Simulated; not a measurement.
# Gd4Se4, a composed functional: a self-consistent calculation at fixed positions

Program: an electronic-structure code (development build), plane waves with its own PAW datasets. The cell is strained, with displaced atoms. It was generated, and needn't be a real material.

## Input

Lengths are in Å, energies in eV and positions fractional. Keys for the starting density, mixing and convergence are left out.

```yaml
crystal:
  lattice:
    - [-5.601138, 3.123471, 2.984389]
    - [2.799634, -2.913217, 5.756652]
    - [2.745109, 2.961266, 0.051287]
  atoms:
    - { symbol: Gd, position: [0.969423, 0.018946, 0.027837] }
    - { symbol: Gd, position: [0.013508, 0.515241, 0.533737] }
    - { symbol: Gd, position: [0.488657, 0.747944, 0.273705] }
    - { symbol: Gd, position: [0.525044, 0.23531, 0.758492] }
    - { symbol: Se, position: [0.252133, 0.353458, 0.094932] }
    - { symbol: Se, position: [0.255731, 0.880447, 0.707905] }
    - { symbol: Se, position: [0.741892, 0.09283, 0.404656] }
    - { symbol: Se, position: [0.785713, 0.604147, 0.934223] }
kpoints:
  mp_grid: { grid: [3, 3, 5], shift: [0.0, 0.0, 0.0] }
magnetization:
  spin_polarized: false
scf:
  occupations: { method: fermi_dirac }
  lower_state_search: "off"
hamiltonian:
  pseudopotentials: { kind: paw }
  xc: { exchange: rpbe, correlation: pbe }
basis:
  ecutwfc: 420
```

## Result

- Free energy: -59258.8351 eV per cell, -7407.3544 eV per atom (its zero depends on the PAW datasets)
- Energy extrapolated to zero smearing: -59257.2089 eV per cell
- Valence electrons: 136
- k-points at the start of the run: 23
- Spin: not polarised

Electrons near each atom are the smooth valence density's integral over a sphere (radii in Å: Gd 1.40, Se 1.40). The spheres may overlap, only waves up to 11 Å⁻¹ are summed, and the values aren't ionic charges.

| Atom | Electrons |
|---|---|
| Gd 1 | 16.01 |
| Gd 2 | 15.97 |
| Gd 3 | 15.92 |
| Gd 4 | 15.99 |
| Se 5 | 15.20 |
| Se 6 | 15.24 |
| Se 7 | 15.42 |
| Se 8 | 15.24 |

Long-wave Fourier components of the smooth valence density, as its integral over the cell times exp(-iG·r), in electrons:

| h k l | d, Å | Re | Im |
|---|---|---|---|
| 0 1 0 | 6.939 | 3.70 | -1.13 |
| 1 0 0 | 6.827 | 1.70 | 2.66 |
| 1 -1 0 | 5.313 | -6.36 | 1.77 |
| 1 1 0 | 4.516 | -3.07 | 4.67 |
| 0 0 1 | 3.943 | 7.25 | 3.69 |
| 1 0 -1 | 3.785 | -0.81 | -4.19 |
| 0 1 -1 | 3.514 | -5.21 | -2.59 |
| 0 2 0 | 3.470 | 5.11 | -6.63 |
| 2 0 0 | 3.413 | -1.07 | 5.58 |
| 1 -1 -1 | 3.373 | -2.49 | 5.72 |
| 0 1 1 | 3.348 | 0.84 | -2.91 |
| 1 -2 0 | 3.317 | -0.02 | 15.1 |
| 2 -1 0 | 3.279 | 5.89 | -0.38 |
| 1 1 -1 | 3.275 | 1.25 | -6.74 |

This state isn't known to be the ground state.
